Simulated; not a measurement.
# BC4O2NH8, PBE: a self-consistent calculation at fixed positions

Program: an electronic-structure code (development build), plane waves with its own PAW datasets. The system is an isolated atom, molecule or cluster in a periodic box.

## Input

Lengths are in Å, energies in eV and positions fractional. Keys for the starting density, mixing and convergence are left out.

```yaml
crystal:
  lattice:
    - [14.507094, 0.0, 0.0]
    - [0.0, 11.47097, 0.0]
    - [0.0, 0.0, 10.726286]
  atoms:
    - { symbol: B, position: [0.67855975, 0.507898982, 0.505443554] }
    - { symbol: C, position: [0.593077285, 0.44013379, 0.484553455] }
    - { symbol: O, position: [0.598588001, 0.32039271, 0.447672876] }
    - { symbol: C, position: [0.513671014, 0.485956967, 0.52022] }
    - { symbol: C, position: [0.432435667, 0.52191561, 0.538568715] }
    - { symbol: "N", position: [0.432455439, 0.631145625, 0.633618534] }
    - { symbol: O, position: [0.351703015, 0.484927082, 0.490597399] }
    - { symbol: C, position: [0.322584216, 0.393868704, 0.574763468] }
    - { symbol: H, position: [0.689519389, 0.573931645, 0.581409046] }
    - { symbol: H, position: [0.746660826, 0.498774969, 0.436234643] }
    - { symbol: H, position: [0.599126896, 0.339602665, 0.342636324] }
    - { symbol: H, position: [0.47433768, 0.67960729, 0.604367831] }
    - { symbol: H, position: [0.368144277, 0.672478929, 0.613932739] }
    - { symbol: H, position: [0.30747206, 0.424385333, 0.657363676] }
    - { symbol: H, position: [0.253339174, 0.351987396, 0.533225584] }
    - { symbol: H, position: [0.384964169, 0.335712727, 0.574316938] }
kpoints:
  mp_grid: { grid: [1, 1, 1], shift: [0.0, 0.0, 0.0] }
magnetization:
  spin_polarized: false
scf:
  occupations: { method: fermi_dirac }
  lower_state_search: "off"
hamiltonian:
  pseudopotentials: { kind: paw }
  xc: pbe
basis:
  ecutwfc: 420
```

## Result

- Free energy: -2797.3984 eV per cell, -174.8374 eV per atom (its zero depends on the PAW datasets)
- Energy extrapolated to zero smearing: -2797.3335 eV per cell
- Valence electrons: 44
- k-points at the start of the run: 1
- Spin: not polarised

Electrons near each atom are the smooth valence density's integral over a sphere (radii in Å: B 1.15, C 1.06, O 0.95, N 1.02, H 0.66). The spheres may overlap, only waves up to 11 Å⁻¹ are summed, and the values aren't ionic charges.

| Atom | Electrons |
|---|---|
| B 1 | 3.50 |
| C 2 | 4.80 |
| O 3 | 5.77 |
| C 4 | 4.74 |
| C 5 | 4.96 |
| N 6 | 5.37 |
| O 7 | 5.99 |
| C 8 | 4.69 |
| H 9 | 0.85 |
| H 10 | 0.76 |
| H 11 | 0.70 |
| H 12 | 1.27 |
| H 13 | 0.87 |
| H 14 | 1.04 |
| H 15 | 0.76 |
| H 16 | 0.84 |

Long-wave Fourier components of the smooth valence density, as its integral over the cell times exp(-iG·r), in electrons:

| h k l | d, Å | Re | Im |
|---|---|---|---|
| 1 0 0 | 14.507 | -30.4 | -4.18 |
| 0 1 0 | 11.471 | -33.9 | -6.44 |
| 0 0 1 | 10.726 | -38.2 | 6.18 |
| 1 1 0 | 8.998 | 25.0 | 7.25 |
| 1 -1 0 | 8.998 | 21.0 | 0.76 |
| 1 0 1 | 8.625 | 32.5 | -1.59 |
| 1 0 -1 | 8.625 | 20.0 | 7.40 |
| 0 1 1 | 7.835 | 25.3 | 1.94 |
| 0 1 -1 | 7.835 | 34.3 | 11.7 |
| 2 0 0 | 7.253 | 4.80 | 4.44 |
| 1 1 1 | 6.894 | -21.2 | -4.94 |
| 1 1 -1 | 6.894 | -22.1 | -8.97 |
| 1 -1 1 | 6.894 | -27.1 | 6.03 |
| 1 -1 -1 | 6.894 | -10.3 | -4.34 |

This state isn't known to be the ground state.
